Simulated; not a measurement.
# As2B2Zr2, a composed functional: a self-consistent calculation at fixed positions

Program: an electronic-structure code (development build), plane waves with its own PAW datasets. The cell is a known structure type with other elements put in, at an estimated volume. It was generated, and needn't be a real material.

## Input

Lengths are in Å, energies in eV and positions fractional. Keys for the starting density, mixing and convergence are left out.

```yaml
crystal:
  lattice:
    - [3.251277, 0.0, 0.0]
    - [0.0, 3.251277, 0.0]
    - [0.0, 0.0, 7.357192]
  atoms:
    - { symbol: As, position: [0.25, 0.25, 0.6117] }
    - { symbol: As, position: [0.75, 0.75, 0.3883] }
    - { symbol: B, position: [0.75, 0.25, 0.0] }
    - { symbol: B, position: [0.25, 0.75, 0.0] }
    - { symbol: Zr, position: [0.25, 0.25, 0.2558] }
    - { symbol: Zr, position: [0.75, 0.75, 0.7442] }
kpoints:
  mp_grid: { grid: [3, 3, 1], shift: [0, 0, 0] }
magnetization:
  spin_polarized: false
scf:
  occupations: { method: fermi_dirac }
hamiltonian:
  pseudopotentials: { kind: paw }
  xc:
    exchange: hjs_pbesol
    correlation: pbesol
    exx: { coeff: 0.272, omega: 0.28 }
basis:
  ecutwfc: 420
```

## Result

The hybrid ran on the mesh above. Its free energy and density were then corrected to a 6×6×3 mesh, by adding the change that a PBEsol run showed between the two meshes.

- Free energy: -18256.5549 eV per cell, -3042.7592 eV per atom (its zero depends on the PAW datasets)
- Valence electrons: 60
- k-points at the start of the run: 3
- Spin: not polarised

Electrons near each atom are the smooth valence density's integral over a sphere (radii in Å: As 1.40, B 1.15, Zr 1.40). The spheres may overlap, only waves up to 11 Å⁻¹ are summed, and the values aren't ionic charges.

| Atom | Electrons |
|---|---|
| As 1 | 14.80 |
| As 2 | 14.80 |
| B 3 | 2.58 |
| B 4 | 2.58 |
| Zr 5 | 10.71 |
| Zr 6 | 10.71 |

Long-wave Fourier components of the smooth valence density, as its integral over the cell times exp(-iG·r), in electrons:

| h k l | d, Å | Re | Im |
|---|---|---|---|
| 0 0 1 | 7.357 | -16.7 | 0.00 |
| 0 0 2 | 3.679 | -7.58 | 0.00 |
| 0 1 1 | 2.974 | 1.19 | 0.00 |
| 0 1 -1 | 2.974 | -1.19 | 0.00 |
| 1 0 1 | 2.974 | 1.19 | 0.00 |
| 1 0 -1 | 2.974 | -1.19 | 0.00 |
| 0 0 3 | 2.452 | 11.6 | 0.00 |
| 0 1 2 | 2.436 | -16.3 | 0.00 |
| 0 1 -2 | 2.436 | 16.3 | 0.00 |
| 1 0 2 | 2.436 | -16.3 | 0.00 |
| 1 0 -2 | 2.436 | 16.3 | 0.00 |
| 1 1 0 | 2.299 | -23.0 | 0.00 |
| 1 -1 0 | 2.299 | 23.0 | 0.00 |
| 1 1 1 | 2.194 | 13.5 | 0.00 |

This state isn't known to be the ground state.
